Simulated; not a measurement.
# As2I6, PBE: a self-consistent calculation at fixed positions

Program: an electronic-structure code (development build), plane waves with its own PAW datasets. The cell is strained, with displaced atoms. It was generated, and needn't be a real material.

## Input

Lengths are in Å, energies in eV and positions fractional. Keys for the starting density, mixing and convergence are left out.

```yaml
crystal:
  lattice:
    - [3.570326, 6.190758, -0.052808]
    - [-3.627625, 6.22384, -0.029925]
    - [-0.003585, -4.18555, 7.148537]
  atoms:
    - { symbol: As, position: [0.211495, 0.21981, 0.590236] }
    - { symbol: As, position: [0.786395, 0.810014, 0.393805] }
    - { symbol: I, position: [0.445656, 0.081955, 0.24694] }
    - { symbol: I, position: [0.722731, 0.425214, 0.245144] }
    - { symbol: I, position: [0.067071, 0.778926, 0.267806] }
    - { symbol: I, position: [0.558183, 0.925772, 0.757708] }
    - { symbol: I, position: [0.223523, 0.602498, 0.758101] }
    - { symbol: I, position: [0.937224, 0.253259, 0.743457] }
kpoints:
  mp_grid: { grid: [3, 3, 3], shift: [0.0, 0.0, 0.5] }
magnetization:
  spin_polarized: false
scf:
  occupations: { method: fermi_dirac }
  lower_state_search: "off"
hamiltonian:
  pseudopotentials: { kind: paw }
  xc: pbe
basis:
  ecutwfc: 420
```

## Result

- Free energy: -54790.6022 eV per cell, -6848.8253 eV per atom (its zero depends on the PAW datasets)
- Energy extrapolated to zero smearing: -54790.6021 eV per cell
- Valence electrons: 132
- k-points at the start of the run: 14
- Spin: not polarised

Electrons near each atom are the smooth valence density's integral over a sphere (radii in Å: As 1.40, I 1.40). The spheres may overlap, only waves up to 11 Å⁻¹ are summed, and the values aren't ionic charges.

| Atom | Electrons |
|---|---|
| As 1 | 13.84 |
| As 2 | 13.94 |
| I 3 | 15.12 |
| I 4 | 15.05 |
| I 5 | 15.10 |
| I 6 | 15.06 |
| I 7 | 15.09 |
| I 8 | 15.06 |

Long-wave Fourier components of the smooth valence density, as its integral over the cell times exp(-iG·r), in electrons:

| h k l | d, Å | Re | Im |
|---|---|---|---|
| 0 0 1 | 7.120 | -22.3 | -1.01 |
| 0 1 0 | 5.998 | 10.7 | 0.61 |
| 1 1 -1 | 5.982 | 4.58 | 3.10 |
| 1 0 0 | 5.936 | 5.49 | 0.07 |
| 0 1 -1 | 5.398 | -20.0 | 3.44 |
| 1 0 -1 | 5.392 | -29.0 | -3.96 |
| 1 1 0 | 5.335 | -21.9 | 2.61 |
| 1 1 -2 | 4.075 | 8.99 | -1.69 |
| 0 1 1 | 4.058 | 7.03 | -1.91 |
| 1 0 1 | 4.022 | 12.2 | 5.17 |
| 1 2 -1 | 3.602 | -14.8 | -2.43 |
| 1 -1 0 | 3.599 | -12.8 | -1.67 |
| 2 1 -1 | 3.573 | -9.66 | -4.07 |
| 0 0 2 | 3.560 | -61.1 | 3.45 |

This state isn't known to be the ground state.
